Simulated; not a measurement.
# Ga10Mn4, r2SCAN: a self-consistent calculation at fixed positions

Program: an electronic-structure code (development build), plane waves with its own PAW datasets. The cell is strained, with displaced atoms. It was generated, and needn't be a real material.

## Input

Lengths are in Å, energies in eV and positions fractional. Keys for the starting density, mixing and convergence are left out.

```yaml
crystal:
  lattice:
    - [8.644694, -0.006299, -0.035305]
    - [-0.006299, 8.673718, 0.038724]
    - [-0.010798, 0.011843, 2.642203]
  atoms:
    - { symbol: Ga, position: [0.498611, 0.988272, 0.010524] }
    - { symbol: Ga, position: [0.009526, 0.51294, 0.018113] }
    - { symbol: Ga, position: [0.162553, 0.068985, 0.955918] }
    - { symbol: Ga, position: [0.959264, 0.162633, 0.019562] }
    - { symbol: Ga, position: [0.808563, 0.929931, 0.989878] }
    - { symbol: Ga, position: [0.065058, 0.79848, 0.115833] }
    - { symbol: Ga, position: [0.7076, 0.457723, 0.96207] }
    - { symbol: Ga, position: [0.436363, 0.322386, 0.011749] }
    - { symbol: Ga, position: [0.283374, 0.557581, 0.081914] }
    - { symbol: Ga, position: [0.570406, 0.71421, 0.001722] }
    - { symbol: Mn, position: [0.695444, 0.172487, 0.407763] }
    - { symbol: Mn, position: [0.83218, 0.679998, 0.52438] }
    - { symbol: Mn, position: [0.308025, 0.802863, 0.598206] }
    - { symbol: Mn, position: [0.182826, 0.29577, 0.561456] }
kpoints:
  mp_grid: { grid: [2, 2, 7], shift: [0.5, 0.5, 0.0] }
magnetization:
  spin_polarized: false
scf:
  occupations: { method: methfessel_paxton, width: 0.0875 }
  lower_state_search: "off"
hamiltonian:
  pseudopotentials: { kind: paw }
  xc: r2scan
basis:
  ecutwfc: 500
```

## Result

- Free energy: -53513.3549 eV per cell, -3822.3825 eV per atom (its zero depends on the PAW datasets)
- Energy extrapolated to zero smearing: -53513.3555 eV per cell
- Valence electrons: 190
- k-points at the start of the run: 14
- Spin: not polarised

Electrons near each atom are the smooth valence density's integral over a sphere (radii in Å: Ga 1.40, Mn 1.40). The spheres may overlap, only waves up to 11 Å⁻¹ are summed, and the values aren't ionic charges.

| Atom | Electrons |
|---|---|
| Ga 1 | 12.24 |
| Ga 2 | 12.42 |
| Ga 3 | 12.92 |
| Ga 4 | 12.86 |
| Ga 5 | 12.46 |
| Ga 6 | 12.53 |
| Ga 7 | 12.29 |
| Ga 8 | 12.24 |
| Ga 9 | 12.42 |
| Ga 10 | 12.33 |
| Mn 11 | 14.57 |
| Mn 12 | 14.98 |
| Mn 13 | 14.79 |
| Mn 14 | 14.91 |

Long-wave Fourier components of the smooth valence density, as its integral over the cell times exp(-iG·r), in electrons:

| h k l | d, Å | Re | Im |
|---|---|---|---|
| 0 1 0 | 8.674 | 2.10 | 5.39 |
| 1 0 0 | 8.645 | 8.79 | -1.83 |
| 1 -1 0 | 6.127 | 2.44 | 3.17 |
| 1 1 0 | 6.119 | -3.69 | 1.99 |
| 0 2 0 | 4.337 | -13.0 | -6.83 |
| 2 0 0 | 4.322 | -13.2 | -5.84 |
| 1 -2 0 | 3.878 | -12.5 | 18.9 |
| 1 2 0 | 3.874 | 15.4 | -6.01 |
| 2 -1 0 | 3.871 | 21.9 | -3.52 |
| 2 1 0 | 3.866 | -9.73 | -3.35 |
| 2 -2 0 | 3.063 | 5.57 | 0.75 |
| 2 2 0 | 3.059 | -5.22 | 1.93 |
| 0 3 0 | 2.891 | -8.51 | -5.92 |
| 3 0 0 | 2.881 | -3.52 | -5.13 |

This state isn't known to be the ground state.
